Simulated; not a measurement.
# Au2Y2Ga4, a composed functional: a self-consistent calculation at fixed positions

Program: an electronic-structure code (development build), plane waves with its own PAW datasets. The cell is a known structure type with other elements put in, at an estimated volume. It was generated, and needn't be a real material.

## Input

Lengths are in Å, energies in eV and positions fractional. Keys for the starting density, mixing and convergence are left out.

```yaml
crystal:
  lattice:
    - [1.969757, 3.411714, 0.0]
    - [-1.969757, 3.411714, 0.0]
    - [0.0, 0.0, 13.619463]
  atoms:
    - { symbol: Au, position: [0.3333, 0.3334, 0.25] }
    - { symbol: Au, position: [0.6666, 0.6667, 0.75] }
    - { symbol: "Y", position: [0.0, 0.0, 0.0] }
    - { symbol: "Y", position: [0.0, 0.0, 0.5] }
    - { symbol: Ga, position: [0.3333, 0.3334, 0.0816] }
    - { symbol: Ga, position: [0.6666, 0.6667, 0.5816] }
    - { symbol: Ga, position: [0.3333, 0.3334, 0.4184] }
    - { symbol: Ga, position: [0.6667, 0.6667, 0.9184] }
kpoints:
  mp_grid: { grid: [5, 5, 2], shift: [0.0, 0.0, 0.5] }
magnetization:
  spin_polarized: false
scf:
  occupations: { method: methfessel_paxton, width: 0.0132 }
  lower_state_search: "off"
hamiltonian:
  pseudopotentials: { kind: paw }
  xc: { exchange: r2scan, correlation: pbesol }
basis:
  ecutwfc: 500
```

## Result

- Free energy: -49261.8455 eV per cell, -6157.7307 eV per atom (its zero depends on the PAW datasets)
- Energy extrapolated to zero smearing: -49261.8456 eV per cell
- Valence electrons: 112
- k-points at the start of the run: 25
- Spin: not polarised

Electrons near each atom are the smooth valence density's integral over a sphere (radii in Å: Au 1.40, Y 1.40, Ga 1.40). The spheres may overlap, only waves up to 11 Å⁻¹ are summed, and the values aren't ionic charges.

| Atom | Electrons |
|---|---|
| Au 1 | 17.90 |
| Au 2 | 17.90 |
| Y 3 | 9.53 |
| Y 4 | 9.53 |
| Ga 5 | 12.51 |
| Ga 6 | 12.51 |
| Ga 7 | 12.51 |
| Ga 8 | 12.51 |

Long-wave Fourier components of the smooth valence density, as its integral over the cell times exp(-iG·r), in electrons:

| h k l | d, Å | Re | Im |
|---|---|---|---|
| 0 0 2 | 6.810 | 8.90 | 0.00 |
| 1 0 0 | 3.412 | -20.5 | -0.01 |
| 0 1 0 | 3.412 | -20.5 | 0.01 |
| 1 1 0 | 3.412 | -20.5 | 0.00 |
| 0 0 4 | 3.405 | 20.9 | 0.00 |
| 1 0 1 | 3.309 | -38.2 | -0.01 |
| 1 0 -1 | 3.309 | 38.2 | 0.01 |
| 0 1 1 | 3.309 | -38.2 | 0.01 |
| 0 1 -1 | 3.309 | 38.2 | -0.01 |
| 1 1 1 | 3.309 | 38.2 | 0.00 |
| 1 1 -1 | 3.309 | -38.2 | 0.01 |
| 1 0 2 | 3.050 | 13.0 | 0.01 |
| 1 0 -2 | 3.050 | 13.0 | 0.00 |
| 0 1 2 | 3.050 | 13.0 | 0.00 |

This state isn't known to be the ground state.
